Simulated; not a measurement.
# O8Tb2Bi4Rb2, PBE: a self-consistent calculation at fixed positions

Program: an electronic-structure code (development build), plane waves with its own PAW datasets. The cell is a slab in vacuum. It was generated, and needn't be a real material.

## Input

Lengths are in Å, energies in eV and positions fractional. Keys for the starting density, mixing and convergence are left out.

```yaml
crystal:
  lattice:
    - [4.224683, 0.0, 0.0]
    - [0.00543, 3.839117, 0.0]
    - [0.0, 0.0, 26.747531]
  atoms:
    - { symbol: O, position: [0.47611, 0.042319, 0.169993] }
    - { symbol: O, position: [0.423662, 0.13625, 0.524034] }
    - { symbol: O, position: [0.981344, 0.53781, 0.169099] }
    - { symbol: O, position: [0.92271, 0.636638, 0.526097] }
    - { symbol: O, position: [0.464481, 0.075594, 0.272408] }
    - { symbol: O, position: [0.396549, 0.171003, 0.628931] }
    - { symbol: O, position: [0.954751, 0.573945, 0.272436] }
    - { symbol: O, position: [0.910149, 0.662994, 0.62694] }
    - { symbol: Tb, position: [0.967108, 0.053733, 0.21971] }
    - { symbol: Tb, position: [0.912172, 0.155323, 0.576014] }
    - { symbol: Bi, position: [0.479842, 0.52867, 0.128596] }
    - { symbol: Bi, position: [0.42413, 0.628641, 0.484197] }
    - { symbol: Bi, position: [0.453563, 0.578738, 0.313005] }
    - { symbol: Bi, position: [0.398113, 0.673764, 0.668289] }
    - { symbol: Rb, position: [0.991746, 0.016305, 0.043424] }
    - { symbol: Rb, position: [0.938495, 0.101717, 0.399887] }
kpoints:
  mp_grid: { grid: [4, 5, 1], shift: [0.5, 0.0, 0.0] }
magnetization:
  spin_polarized: false
scf:
  occupations: { method: fermi_dirac }
  lower_state_search: "off"
hamiltonian:
  pseudopotentials: { kind: paw }
  xc: pbe
basis:
  ecutwfc: 420
```

## Result

- Free energy: -80540.8610 eV per cell, -5033.8038 eV per atom (its zero depends on the PAW datasets)
- Energy extrapolated to zero smearing: -80540.0302 eV per cell
- Valence electrons: 164
- k-points at the start of the run: 10
- Spin: not polarised

Electrons near each atom are the smooth valence density's integral over a sphere (radii in Å: O 0.95, Tb 1.40, Bi 1.40, Rb 1.40). The spheres may overlap, only waves up to 11 Å⁻¹ are summed, and the values aren't ionic charges.

| Atom | Electrons |
|---|---|
| O 1 | 5.64 |
| O 2 | 5.65 |
| O 3 | 5.62 |
| O 4 | 5.61 |
| O 5 | 5.64 |
| O 6 | 5.66 |
| O 7 | 5.60 |
| O 8 | 5.61 |
| Tb 9 | 16.87 |
| Tb 10 | 16.88 |
| Bi 11 | 12.79 |
| Bi 12 | 12.80 |
| Bi 13 | 12.78 |
| Bi 14 | 12.74 |
| Rb 15 | 7.48 |
| Rb 16 | 7.50 |

Long-wave Fourier components of the smooth valence density, as its integral over the cell times exp(-iG·r), in electrons:

| h k l | d, Å | Re | Im |
|---|---|---|---|
| 0 0 1 | 26.747 | -45.3 | -42.3 |
| 0 0 2 | 13.374 | -7.52 | -54.1 |
| 0 0 3 | 8.916 | -9.70 | 35.1 |
| 0 0 4 | 6.687 | -0.63 | -3.63 |
| 0 0 5 | 5.349 | -4.09 | -6.64 |
| 0 0 6 | 4.458 | 14.2 | 5.37 |
| 1 0 0 | 4.225 | -0.27 | -2.51 |
| 1 0 1 | 4.173 | 5.16 | -1.81 |
| 1 0 -1 | 4.173 | 0.37 | 2.78 |
| 1 0 2 | 4.029 | 4.52 | -2.12 |
| 1 0 -2 | 4.029 | 1.84 | 8.20 |
| 0 1 0 | 3.839 | 0.42 | 2.23 |
| 0 0 7 | 3.821 | -0.68 | -1.20 |
| 1 0 3 | 3.818 | -13.5 | 15.4 |

This state isn't known to be the ground state.
